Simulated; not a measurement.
# Se8Cu8Na8, a composed functional: a self-consistent calculation at fixed positions

Program: an electronic-structure code (development build), plane waves with its own PAW datasets. The cell is a crystal's, with a point defect. It was generated, and needn't be a real material. It carries a charge of +1 e.

## Input

Lengths are in Å, energies in eV and positions fractional. Keys for the starting density, mixing and convergence are left out.

```yaml
crystal:
  lattice:
    - [4.203794, 0.003661, -6.994968]
    - [-0.000563, 8.368627, -0.00474]
    - [4.130513, -0.004223, 6.950914]
  atoms:
    - { symbol: Se, position: [0.283885, 0.130309, 0.99316] }
    - { symbol: Cu, position: [0.233284, 0.622857, 0.938189] }
    - { symbol: Se, position: [0.761011, 0.112421, 0.476145] }
    - { symbol: Se, position: [0.768135, 0.607707, 0.490508] }
    - { symbol: Se, position: [0.266056, 0.35605, 0.515801] }
    - { symbol: Se, position: [0.200747, 0.917957, 0.473015] }
    - { symbol: Se, position: [0.711816, 0.370706, 0.976494] }
    - { symbol: Se, position: [0.700172, 0.843904, 0.978198] }
    - { symbol: Na, position: [0.048624, 0.109939, 0.181912] }
    - { symbol: Na, position: [0.07966, 0.615341, 0.226435] }
    - { symbol: Na, position: [0.528906, 0.120669, 0.700978] }
    - { symbol: Na, position: [0.548724, 0.616498, 0.74806] }
    - { symbol: Na, position: [0.481898, 0.418086, 0.276064] }
    - { symbol: Na, position: [0.426751, 0.881642, 0.288233] }
    - { symbol: Na, position: [0.952476, 0.387006, 0.770957] }
    - { symbol: Na, position: [0.959922, 0.838075, 0.791624] }
    - { symbol: Cu, position: [0.082635, 0.121657, 0.586235] }
    - { symbol: Cu, position: [0.131705, 0.624627, 0.620803] }
    - { symbol: Cu, position: [0.554571, 0.13529, 0.106485] }
    - { symbol: Cu, position: [0.644796, 0.601897, 0.107319] }
    - { symbol: Cu, position: [0.41116, 0.329592, 0.882497] }
    - { symbol: Se, position: [0.391225, 0.859157, 0.89107] }
    - { symbol: Cu, position: [0.859325, 0.360041, 0.363053] }
    - { symbol: Cu, position: [0.865341, 0.834841, 0.371704] }
kpoints:
  mp_grid: { grid: [3, 2, 3], shift: [0.5, 0.0, 0.0] }
magnetization:
  spin_polarized: false
scf:
  occupations: { method: fermi_dirac }
  lower_state_search: "off"
hamiltonian:
  pseudopotentials: { kind: paw }
  xc: { exchange: rpbe, correlation: pbe }
total_charge: 1
basis:
  ecutwfc: 420
```

## Result

- Free energy: -108770.2760 eV per cell, -4532.0948 eV per atom (its zero depends on the PAW datasets)
- Energy extrapolated to zero smearing: -108770.2044 eV per cell
- Valence electrons: 351
- k-points at the start of the run: 10
- Spin: not polarised

Electrons near each atom are the smooth valence density's integral over a sphere (radii in Å: Se 1.40, Cu 1.40, Na 1.40). The spheres may overlap, only waves up to 11 Å⁻¹ are summed, and the values aren't ionic charges.

| Atom | Electrons |
|---|---|
| Se 1 | 15.58 |
| Cu 2 | 18.43 |
| Se 3 | 15.09 |
| Se 4 | 15.10 |
| Se 5 | 14.98 |
| Se 6 | 15.11 |
| Se 7 | 15.20 |
| Se 8 | 15.19 |
| Na 9 | 8.30 |
| Na 10 | 8.23 |
| Na 11 | 8.30 |
| Na 12 | 8.49 |
| Na 13 | 8.33 |
| Na 14 | 8.26 |
| Na 15 | 8.29 |
| Na 16 | 8.29 |
| Cu 17 | 18.56 |
| Cu 18 | 18.30 |
| Cu 19 | 19.07 |
| Cu 20 | 18.47 |
| Cu 21 | 18.77 |
| Se 22 | 15.10 |
| Cu 23 | 18.31 |
| Cu 24 | 18.35 |

Long-wave Fourier components of the smooth valence density, as the integral over the cell of the density times exp(-iG·r), in electrons:

| h k l | d, Å | Re | Im |
|---|---|---|---|
| 0 1 0 | 8.369 | -8.30 | -3.52 |
| 1 0 0 | 7.187 | -7.73 | 0.60 |
| 0 0 1 | 7.121 | 4.00 | 2.04 |
| 1 0 -1 | 6.973 | -127 | -1.60 |
| 1 1 0 | 5.454 | -3.39 | 4.45 |
| 1 -1 0 | 5.451 | 4.36 | -28.4 |
| 0 1 -1 | 5.425 | -6.66 | 10.3 |
| 0 1 1 | 5.421 | -11.0 | -5.62 |
| 1 1 -1 | 5.360 | 5.71 | 2.85 |
| 1 -1 -1 | 5.354 | 4.70 | -6.41 |
| 0 2 0 | 4.184 | -10.9 | -15.7 |
| 1 0 1 | 4.167 | -32.4 | -4.54 |
| 2 0 -1 | 4.078 | 5.88 | -16.7 |
| 1 0 -2 | 4.042 | 3.87 | -0.12 |

This state isn't known to be the ground state.
